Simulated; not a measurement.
# Cu4S8, r2SCAN: a self-consistent calculation at fixed positions

Program: an electronic-structure code (development build), plane waves with its own PAW datasets. The cell is a known structure type with other elements put in, at an estimated volume. It was generated, and needn't be a real material.

## Input

Lengths are in Å, energies in eV and positions fractional. Keys for the starting density, mixing and convergence are left out.

```yaml
crystal:
  lattice:
    - [3.11401738, 0.0, 0.0]
    - [-3.11401637, 5.39363575, 0.0]
    - [0.0, 0.0, 12.42631625]
  atoms:
    - { symbol: Cu, position: [0.3333, 0.33335, 0.25] }
    - { symbol: Cu, position: [0.3333, 0.83335, 0.25] }
    - { symbol: Cu, position: [0.6666, 0.16665, 0.75] }
    - { symbol: Cu, position: [0.6666, 0.66665, 0.75] }
    - { symbol: S, position: [0.3333, 0.33335, 0.625] }
    - { symbol: S, position: [0.3333, 0.83335, 0.625] }
    - { symbol: S, position: [0.6666, 0.16665, 0.125] }
    - { symbol: S, position: [0.6666, 0.66665, 0.125] }
    - { symbol: S, position: [0.3333, 0.33335, 0.875] }
    - { symbol: S, position: [0.3333, 0.83335, 0.875] }
    - { symbol: S, position: [0.6667, 0.1667, 0.375] }
    - { symbol: S, position: [0.6667, 0.6667, 0.375] }
kpoints:
  mp_grid: { grid: [7, 4, 2], shift: [0.5, 0.0, 0.5] }
magnetization:
  spin_polarized: true
scf:
  occupations: { method: fermi_dirac }
hamiltonian:
  pseudopotentials: { kind: paw }
  xc: r2scan
basis:
  ecutwfc: 500
```

## Result

- Free energy: -33767.0880 eV per cell, -2813.9240 eV per atom (its zero depends on the PAW datasets)
- Energy extrapolated to zero smearing: -33766.9189 eV per cell
- Valence electrons: 124
- k-points at the start of the run: 28
- Spin: collinear, with every site's spin moment under 0.01 μB

Electrons near each atom are the smooth valence density's integral over a sphere (radii in Å: Cu 1.40, S 1.32). The spheres may overlap, only waves up to 11 Å⁻¹ are summed, and the values aren't ionic charges.

| Atom | Electrons |
|---|---|
| Cu 1 | 18.89 |
| Cu 2 | 18.89 |
| Cu 3 | 18.89 |
| Cu 4 | 18.89 |
| S 5 | 5.14 |
| S 6 | 5.14 |
| S 7 | 5.14 |
| S 8 | 5.14 |
| S 9 | 5.14 |
| S 10 | 5.14 |
| S 11 | 5.14 |
| S 12 | 5.14 |

Long-wave Fourier components of the smooth valence density, as the integral over the cell of the density times exp(-iG·r), in electrons:

| h k l | d, Å | Re | Im |
|---|---|---|---|
| 0 0 2 | 6.213 | -70.4 | 0.00 |
| 0 0 4 | 3.107 | 37.4 | 0.00 |
| 1 0 0 | 2.697 | -35.8 | -0.01 |
| 0 2 0 | 2.697 | -35.8 | 0.00 |
| 1 -2 0 | 2.697 | -35.9 | -0.01 |
| 1 0 1 | 2.635 | -37.5 | -0.01 |
| 1 0 -1 | 2.635 | 37.5 | 0.01 |
| 0 2 1 | 2.635 | 37.5 | 0.00 |
| 0 2 -1 | 2.635 | -37.5 | 0.00 |
| 1 -2 1 | 2.635 | 37.4 | 0.01 |
| 1 -2 -1 | 2.635 | -37.4 | -0.01 |
| 1 0 2 | 2.474 | 26.4 | 0.01 |
| 1 0 -2 | 2.474 | 26.4 | 0.01 |
| 0 2 2 | 2.474 | 26.4 | 0.00 |

This state isn't known to be the ground state.
